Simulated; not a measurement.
# Pd2Mn2, r2SCAN +U with spin-orbit coupling: a self-consistent calculation at fixed positions

Program: an electronic-structure code (development build), plane waves with its own PAW datasets. The cell is a known structure type with other elements put in, at an estimated volume. It was generated, and needn't be a real material.

## Input

Lengths are in Å, energies in eV and positions fractional. Keys for the starting density, mixing and convergence are left out.

```yaml
crystal:
  lattice:
    - [3.040982, 0.0, 0.0]
    - [0.0, 3.040982, 0.0]
    - [0.0, 0.0, 6.081964]
  atoms:
    - { symbol: Pd, position: [0.0, 0.0, 0.0], spin: 1, spin_axis: [0.0, 0.0, 1.0] }
    - { symbol: Pd, position: [0.0, 0.0, 0.5], spin: -1, spin_axis: [0.0, 0.0, 1.0] }
    - { symbol: Mn, position: [0.5, 0.5, 0.25], spin: 4.5, spin_axis: [0.0, 0.0, 1.0] }
    - { symbol: Mn, position: [0.5, 0.5, 0.75], spin: -4.5, spin_axis: [0.0, 0.0, 1.0] }
kpoints:
  mp_grid: { grid: [6, 6, 3], shift: [0.5, 0.5, 0.5] }
magnetization:
  noncollinear: true
  spin_orbit: true
scf:
  occupations: { method: fermi_dirac, width: 0.1123 }
hamiltonian:
  pseudopotentials: { kind: paw_fr }
  xc: r2scan
  hubbard:
    projectors: all-electron-ortho-atomic
    sites: [{ species: Mn, l: d, u_eff: 2.2 }]
basis:
  ecutwfc: 500
```

## Result

- Free energy: -21763.2811 eV per cell, -5440.8203 eV per atom (its zero depends on the PAW datasets)
- Energy extrapolated to zero smearing: -21763.2534 eV per cell
- Valence electrons: 66
- k-points at the start of the run: 12
- Spin: spinor wavefunctions
- Total spin moment of the cell: about (0.0, 0.0, 0.0) μB

Electrons near each atom are the smooth valence density's integral over a sphere (radii in Å: Pd 1.40, Mn 1.40). The spheres may overlap, only waves up to 11 Å⁻¹ are summed, and the values aren't ionic charges. The spin moments are the program's own, under a smooth weight round each atom that overlaps its neighbours', so an atom can show some of a neighbour's spin and they needn't add up to the total.

| Atom | Electrons | Spin moment (x, y, z), μB |
|---|---|---|
| Pd 1 | 17.59 | 0.00, 0.00, 0.00 |
| Pd 2 | 17.59 | 0.00, 0.00, 0.00 |
| Mn 3 | 14.35 | 0.00, 0.00, 3.98 |
| Mn 4 | 14.35 | 0.00, 0.00, -3.98 |

Eigenvalues of the Hubbard occupation matrices (spin and orbital together):

- Mn 3 3d: 0.05 0.06 0.11 0.11 0.19 0.99 0.99 0.99 0.99 0.99
- Mn 4 3d: 0.05 0.06 0.11 0.11 0.19 0.99 0.99 0.99 0.99 0.99

Long-wave Fourier components of the smooth valence density, as its integral over the cell times exp(-iG·r), in electrons:

| h k l | d, Å | Re | Im |
|---|---|---|---|
| 0 0 2 | 3.041 | 2.72 | 0.00 |
| 0 1 0 | 3.041 | 2.78 | 0.00 |
| 1 0 0 | 3.041 | 2.78 | 0.00 |
| 0 1 2 | 2.150 | 32.5 | 0.00 |
| 0 1 -2 | 2.150 | 32.5 | 0.00 |
| 1 0 2 | 2.150 | 32.5 | 0.00 |
| 1 0 -2 | 2.150 | 32.5 | 0.00 |
| 1 1 0 | 2.150 | 32.5 | 0.00 |
| 1 -1 0 | 2.150 | 32.5 | 0.00 |
| 1 1 2 | 1.756 | -1.28 | 0.00 |
| 1 1 -2 | 1.756 | -1.28 | 0.00 |
| 1 -1 2 | 1.756 | -1.28 | 0.00 |
| 1 -1 -2 | 1.756 | -1.28 | 0.00 |
| 0 0 4 | 1.520 | 19.5 | 0.00 |

This state isn't known to be the ground state.
